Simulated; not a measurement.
# H4Te2O8Cs2, r2SCAN: a self-consistent calculation at fixed positions

Program: an electronic-structure code (development build), plane waves with its own PAW datasets. The cell is a known structure type with other elements put in, then strained and with its atoms displaced. It was generated, and needn't be a real material.

## Input

Lengths are in Å, energies in eV and positions fractional. Keys for the starting density, mixing and convergence are left out.

```yaml
crystal:
  lattice:
    - [8.234897, -0.536258, -0.257467]
    - [-0.432208, 6.809389, -0.13682]
    - [-1.700359, 0.000996, 4.839428]
  atoms:
    - { symbol: H, position: [0.363816, 0.763718, 0.164126] }
    - { symbol: H, position: [0.667601, 0.253026, 0.840195] }
    - { symbol: Te, position: [0.240846, 0.755277, 0.530691] }
    - { symbol: Te, position: [0.755522, 0.272133, 0.454731] }
    - { symbol: H, position: [0.992892, 0.477002, 0.501199] }
    - { symbol: H, position: [0.004117, 0.99248, 0.503602] }
    - { symbol: O, position: [0.333069, 0.766426, 0.843197] }
    - { symbol: O, position: [0.673625, 0.267173, 0.152262] }
    - { symbol: O, position: [0.395621, 0.745267, 0.365666] }
    - { symbol: O, position: [0.619301, 0.254556, 0.609856] }
    - { symbol: Cs, position: [0.261474, 0.246101, 0.020984] }
    - { symbol: Cs, position: [0.732091, 0.755938, 0.945404] }
    - { symbol: O, position: [0.120207, 0.949072, 0.390106] }
    - { symbol: O, position: [0.884017, 0.44331, 0.615249] }
    - { symbol: O, position: [0.144875, 0.538454, 0.439123] }
    - { symbol: O, position: [0.876021, 0.050545, 0.588721] }
kpoints:
  mp_grid: { grid: [3, 3, 4], shift: [0.5, 0.5, 0.5] }
magnetization:
  spin_polarized: false
scf:
  occupations: { method: fermi_dirac }
  lower_state_search: "off"
hamiltonian:
  pseudopotentials: { kind: paw }
  xc: r2scan
basis:
  ecutwfc: 500
```

## Result

- Free energy: -29948.7975 eV per cell, -1871.7998 eV per atom (its zero depends on the PAW datasets)
- Energy extrapolated to zero smearing: -29948.7420 eV per cell
- Valence electrons: 102
- k-points at the start of the run: 18
- Spin: not polarised

Electrons near each atom are the smooth valence density's integral over a sphere (radii in Å: H 0.66, Te 1.40, O 0.95, Cs 1.40). The spheres may overlap, only waves up to 11 Å⁻¹ are summed, and the values aren't ionic charges.

| Atom | Electrons |
|---|---|
| H 1 | 1.02 |
| H 2 | 0.75 |
| Te 3 | 18.04 |
| Te 4 | 19.17 |
| H 5 | 0.65 |
| H 6 | 0.58 |
| O 7 | 6.28 |
| O 8 | 6.42 |
| O 9 | 6.04 |
| O 10 | 6.19 |
| Cs 11 | 6.68 |
| Cs 12 | 6.68 |
| O 13 | 5.86 |
| O 14 | 6.35 |
| O 15 | 6.13 |
| O 16 | 5.74 |

Long-wave Fourier components of the smooth valence density, as its integral over the cell times exp(-iG·r), in electrons:

| h k l | d, Å | Re | Im |
|---|---|---|---|
| 1 0 0 | 7.631 | 2.61 | -0.03 |
| 0 1 0 | 6.761 | -1.24 | -0.53 |
| 1 -1 0 | 5.440 | -35.8 | -0.99 |
| 1 0 -1 | 4.936 | -10.4 | -1.01 |
| 0 0 1 | 4.780 | -33.3 | 0.49 |
| 1 1 0 | 4.751 | 36.1 | -3.49 |
| 1 -1 -1 | 4.063 | 34.5 | 0.38 |
| 0 1 -1 | 3.993 | 6.04 | 0.62 |
| 1 1 -1 | 3.914 | -33.0 | 3.14 |
| 0 1 1 | 3.819 | -2.20 | -0.17 |
| 2 0 0 | 3.816 | -33.5 | -0.48 |
| 2 0 -1 | 3.709 | 16.9 | 1.12 |
| 2 -1 0 | 3.535 | 11.6 | -0.18 |
| 1 0 1 | 3.518 | -14.3 | 1.75 |

This state isn't known to be the ground state.
